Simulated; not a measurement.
# Yb4Au6Sn4Ge, a composed functional: a self-consistent calculation at fixed positions

Program: an electronic-structure code (development build), plane waves with its own PAW datasets. The cell is a crystal's, with a point defect. It was generated, and needn't be a real material.

## Input

Lengths are in Å, energies in eV and positions fractional. Keys for the starting density, mixing and convergence are left out.

```yaml
crystal:
  lattice:
    - [4.946002, -0.019193, -0.099133]
    - [-2.489623, 4.168588, 0.071729]
    - [-2.803539, 1.479825, 16.207183]
  atoms:
    - { symbol: Yb, position: [0.422231, 0.560389, 0.267078] }
    - { symbol: Yb, position: [0.580279, 0.425559, 0.72811] }
    - { symbol: Yb, position: [0.507213, 0.547334, 0.491488] }
    - { symbol: Yb, position: [0.029826, 0.008063, 0.007367] }
    - { symbol: Au, position: [0.051213, 0.945738, 0.190616] }
    - { symbol: Au, position: [0.963368, 0.079477, 0.811676] }
    - { symbol: Au, position: [0.249933, 0.842321, 0.609867] }
    - { symbol: Au, position: [0.807326, 0.206735, 0.391198] }
    - { symbol: Au, position: [0.380922, 0.612193, 0.058944] }
    - { symbol: Au, position: [0.658285, 0.378311, 0.927083] }
    - { symbol: Sn, position: [0.132729, 0.878507, 0.386606] }
    - { symbol: Sn, position: [0.869259, 0.11537, 0.63153] }
    - { symbol: Sn, position: [0.29707, 0.688523, 0.878965] }
    - { symbol: Sn, position: [0.716775, 0.282956, 0.128447] }
    - { symbol: Ge, position: [0.170749, 0.814086, 0.738964] }
kpoints:
  mp_grid: { grid: [4, 4, 2], shift: [0.5, 0.0, 0.5] }
magnetization:
  spin_polarized: false
scf:
  occupations: { method: fermi_dirac }
  lower_state_search: "off"
hamiltonian:
  pseudopotentials: { kind: paw }
  xc: { exchange: rpw86, correlation: lda }
basis:
  ecutwfc: 420
```

## Result

- Free energy: -164602.0413 eV per cell, -10973.4694 eV per atom (its zero depends on the PAW datasets)
- Energy extrapolated to zero smearing: -164601.8526 eV per cell
- Valence electrons: 280
- k-points at the start of the run: 16
- Spin: not polarised

Electrons near each atom are the smooth valence density's integral over a sphere (radii in Å: Yb 1.40, Au 1.40, Sn 1.40, Ge 1.40). The spheres may overlap, only waves up to 11 Å⁻¹ are summed, and the values aren't ionic charges.

| Atom | Electrons |
|---|---|
| Yb 1 | 22.03 |
| Yb 2 | 22.35 |
| Yb 3 | 22.04 |
| Yb 4 | 22.17 |
| Au 5 | 17.94 |
| Au 6 | 18.01 |
| Au 7 | 18.14 |
| Au 8 | 17.92 |
| Au 9 | 17.99 |
| Au 10 | 17.94 |
| Sn 11 | 12.38 |
| Sn 12 | 12.44 |
| Sn 13 | 12.49 |
| Sn 14 | 12.29 |
| Ge 15 | 13.90 |

Long-wave Fourier components of the smooth valence density, as its integral over the cell times exp(-iG·r), in electrons:

| h k l | d, Å | Re | Im |
|---|---|---|---|
| 0 0 1 | 16.140 | 12.2 | 13.5 |
| 0 0 2 | 8.070 | -5.88 | -0.49 |
| 0 0 3 | 5.380 | 12.8 | -17.3 |
| 1 -1 -1 | 4.262 | -10.4 | 8.74 |
| 1 0 0 | 4.208 | -5.19 | -12.2 |
| 1 0 -1 | 4.193 | 20.8 | -4.76 |
| 1 -1 0 | 4.170 | 33.8 | -4.22 |
| 0 1 0 | 4.140 | -3.62 | 8.61 |
| 0 1 1 | 4.106 | 10.7 | -1.45 |
| 1 -1 -2 | 4.072 | 8.08 | 13.2 |
| 0 0 4 | 4.035 | 14.2 | 12.0 |
| 1 0 1 | 3.962 | 13.9 | 1.57 |
| 1 0 -2 | 3.922 | 7.65 | 3.53 |
| 0 1 -1 | 3.921 | 3.63 | -12.9 |

This state isn't known to be the ground state.
